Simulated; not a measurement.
# ZrF6Cs2, PBE: a self-consistent calculation at fixed positions

Program: an electronic-structure code (development build), plane waves with its own PAW datasets. The cell matches entry 1534287 of the Crystallography Open Database, at 1.030 times its volume per atom.

## Input

Lengths are in Å, energies in eV and positions fractional. Keys for the starting density, mixing and convergence are left out.

```yaml
crystal:
  lattice:
    - [3.236237, 5.605323, 0.0]
    - [-3.236237, 5.605323, 0.0]
    - [0.0, 0.0, 5.058828]
  atoms:
    - { symbol: Zr, position: [0.0, 0.0, 0.0] }
    - { symbol: F, position: [0.16, 0.68, 0.198] }
    - { symbol: F, position: [0.16, 0.16, 0.198] }
    - { symbol: F, position: [0.68, 0.16, 0.198] }
    - { symbol: F, position: [0.84, 0.32, 0.802] }
    - { symbol: F, position: [0.32, 0.84, 0.802] }
    - { symbol: F, position: [0.84, 0.84, 0.802] }
    - { symbol: Cs, position: [0.3333, 0.3334, 0.692] }
    - { symbol: Cs, position: [0.6667, 0.6666, 0.308] }
kpoints:
  mp_grid: { grid: [3, 3, 4], shift: [0.0, 0.0, 0.0] }
magnetization:
  spin_polarized: false
scf:
  occupations: { method: fermi_dirac }
  lower_state_search: "off"
hamiltonian:
  pseudopotentials: { kind: paw }
  xc: pbe
basis:
  ecutwfc: 420
```

## Result

- Free energy: -20389.4735 eV per cell, -2265.4971 eV per atom (its zero depends on the PAW datasets)
- Energy extrapolated to zero smearing: -20389.4735 eV per cell
- Valence electrons: 72
- k-points at the start of the run: 14
- Spin: not polarised

Electrons near each atom are the smooth valence density's integral over a sphere (radii in Å: Zr 1.40, F 0.96, Cs 1.40). The spheres may overlap, only waves up to 11 Å⁻¹ are summed, and the values aren't ionic charges.

| Atom | Electrons |
|---|---|
| Zr 1 | 10.30 |
| F 2 | 6.71 |
| F 3 | 6.71 |
| F 4 | 6.71 |
| F 5 | 6.71 |
| F 6 | 6.71 |
| F 7 | 6.71 |
| Cs 8 | 6.69 |
| Cs 9 | 6.69 |

Long-wave Fourier components of the smooth valence density, as its integral over the cell times exp(-iG·r), in electrons:

| h k l | d, Å | Re | Im |
|---|---|---|---|
| 0 1 0 | 5.605 | 11.4 | 0.00 |
| 1 0 0 | 5.605 | 11.4 | 0.00 |
| 1 1 0 | 5.605 | 11.4 | 0.00 |
| 0 0 1 | 5.059 | 17.1 | 0.00 |
| 0 1 1 | 3.756 | 9.18 | 0.00 |
| 0 1 -1 | 3.756 | 13.2 | 0.00 |
| 1 0 1 | 3.756 | 9.18 | 0.00 |
| 1 0 -1 | 3.756 | 13.2 | 0.00 |
| 1 1 1 | 3.756 | 13.2 | 0.00 |
| 1 1 -1 | 3.756 | 9.18 | 0.00 |
| 1 2 0 | 3.236 | 1.85 | 0.00 |
| 1 -1 0 | 3.236 | 1.85 | 0.00 |
| 2 1 0 | 3.236 | 1.85 | 0.00 |
| 0 2 0 | 2.803 | -13.1 | 0.00 |

This state isn't known to be the ground state.
